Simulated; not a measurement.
# DyPd3B, PBE: a self-consistent calculation at fixed positions

Program: an electronic-structure code (development build), plane waves with its own PAW datasets. The cell is strained, with displaced atoms. It was generated, and needn't be a real material.

## Input

Lengths are in Å, energies in eV and positions fractional. Keys for the starting density, mixing and convergence are left out.

```yaml
crystal:
  lattice:
    - [4.170866, 0.003581, -0.004054]
    - [0.003581, 4.185604, -0.025307]
    - [-0.004054, -0.025307, 4.151123]
  atoms:
    - { symbol: Dy, position: [0.973998, 0.022854, 0.995128] }
    - { symbol: Pd, position: [0.988144, 0.526753, 0.483029] }
    - { symbol: Pd, position: [0.531865, 0.009586, 0.521169] }
    - { symbol: Pd, position: [0.483283, 0.450677, 0.974194] }
    - { symbol: B, position: [0.524943, 0.531625, 0.491189] }
kpoints:
  mp_grid: { grid: [4, 4, 4], shift: [0.5, 0.0, 0.5] }
magnetization:
  spin_polarized: false
scf:
  occupations: { method: fermi_dirac }
  lower_state_search: "off"
hamiltonian:
  pseudopotentials: { kind: paw }
  xc: pbe
basis:
  ecutwfc: 420
```

## Result

- Free energy: -31678.1270 eV per cell, -6335.6254 eV per atom (its zero depends on the PAW datasets)
- Energy extrapolated to zero smearing: -31677.7007 eV per cell
- Valence electrons: 77
- k-points at the start of the run: 32
- Spin: not polarised

Electrons near each atom are the smooth valence density's integral over a sphere (radii in Å: Dy 1.40, Pd 1.40, B 1.15). The spheres may overlap, only waves up to 11 Å⁻¹ are summed, and the values aren't ionic charges.

| Atom | Electrons |
|---|---|
| Dy 1 | 18.09 |
| Pd 2 | 17.67 |
| Pd 3 | 17.70 |
| Pd 4 | 17.66 |
| B 5 | 3.45 |

Long-wave Fourier components of the smooth valence density, as its integral over the cell times exp(-iG·r), in electrons:

| h k l | d, Å | Re | Im |
|---|---|---|---|
| 0 1 0 | 4.185 | -0.12 | -4.62 |
| 1 0 0 | 4.171 | -0.72 | 5.24 |
| 0 0 1 | 4.151 | -0.84 | 3.03 |
| 0 1 -1 | 2.965 | 1.84 | -8.23 |
| 1 1 0 | 2.957 | 1.73 | 8.44 |
| 1 -1 0 | 2.952 | 1.99 | 0.35 |
| 1 0 -1 | 2.945 | 2.21 | 1.61 |
| 1 0 1 | 2.939 | 2.06 | -6.60 |
| 0 1 1 | 2.929 | 3.69 | -5.34 |
| 1 1 -1 | 2.420 | 37.7 | -0.44 |
| 1 -1 1 | 2.414 | 36.5 | 3.72 |
| 1 -1 -1 | 2.397 | 36.7 | 0.72 |
| 1 1 1 | 2.397 | 35.6 | 2.49 |
| 0 2 0 | 2.093 | 31.0 | -1.79 |

This state isn't known to be the ground state.
